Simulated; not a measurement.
# TbInAg2, PBE: a self-consistent calculation at fixed positions

Program: an electronic-structure code (development build), plane waves with its own PAW datasets. The cell is a crystal's, with a point defect. It was generated, and needn't be a real material.

## Input

Lengths are in Å, energies in eV and positions fractional. Keys for the starting density, mixing and convergence are left out.

```yaml
crystal:
  lattice:
    - [0.005545, 3.516989, 3.670922]
    - [3.499742, 0.082942, 3.593525]
    - [3.602849, 3.542699, -0.020165]
  atoms:
    - { symbol: Tb, position: [0.521258, 0.565765, 0.502415] }
    - { symbol: In, position: [0.002589, 0.007999, 0.955589] }
    - { symbol: Ag, position: [0.219349, 0.22949, 0.297728] }
    - { symbol: Ag, position: [0.781836, 0.806095, 0.658898] }
kpoints:
  mp_grid: { grid: [5, 5, 4], shift: [0.0, 0.0, 0.0] }
magnetization:
  spin_polarized: false
scf:
  occupations: { method: fermi_dirac }
  lower_state_search: "off"
hamiltonian:
  pseudopotentials: { kind: paw }
  xc: pbe
basis:
  ecutwfc: 420
```

## Result

- Free energy: -30718.1788 eV per cell, -7679.5447 eV per atom (its zero depends on the PAW datasets)
- Energy extrapolated to zero smearing: -30717.7434 eV per cell
- Valence electrons: 70
- k-points at the start of the run: 51
- Spin: not polarised

Electrons near each atom are the smooth valence density's integral over a sphere (radii in Å: Tb 1.40, In 1.40, Ag 1.40). The spheres may overlap, only waves up to 11 Å⁻¹ are summed, and the values aren't ionic charges.

| Atom | Electrons |
|---|---|
| Tb 1 | 16.96 |
| In 2 | 11.47 |
| Ag 3 | 18.14 |
| Ag 4 | 18.11 |

Long-wave Fourier components of the smooth valence density, as its integral over the cell times exp(-iG·r), in electrons:

| h k l | d, Å | Re | Im |
|---|---|---|---|
| 0 0 1 | 4.165 | -17.8 | 1.12 |
| 1 1 1 | 4.136 | -2.72 | 9.60 |
| 1 0 0 | 4.122 | 1.34 | 1.72 |
| 0 1 0 | 4.007 | 3.63 | 4.37 |
| 1 1 0 | 3.641 | -5.57 | -4.53 |
| 0 1 1 | 3.546 | -7.32 | -4.16 |
| 1 0 1 | 3.487 | -5.82 | -3.29 |
| 1 0 -1 | 2.576 | 34.1 | -5.59 |
| 2 1 1 | 2.539 | 35.5 | -4.85 |
| 1 1 2 | 2.526 | 33.5 | 0.56 |
| 1 2 1 | 2.506 | 32.7 | -9.13 |
| 0 1 -1 | 2.498 | 31.4 | -10.0 |
| 1 -1 0 | 2.448 | 36.5 | 5.17 |
| 2 1 0 | 2.202 | -12.5 | 6.39 |

This state isn't known to be the ground state.
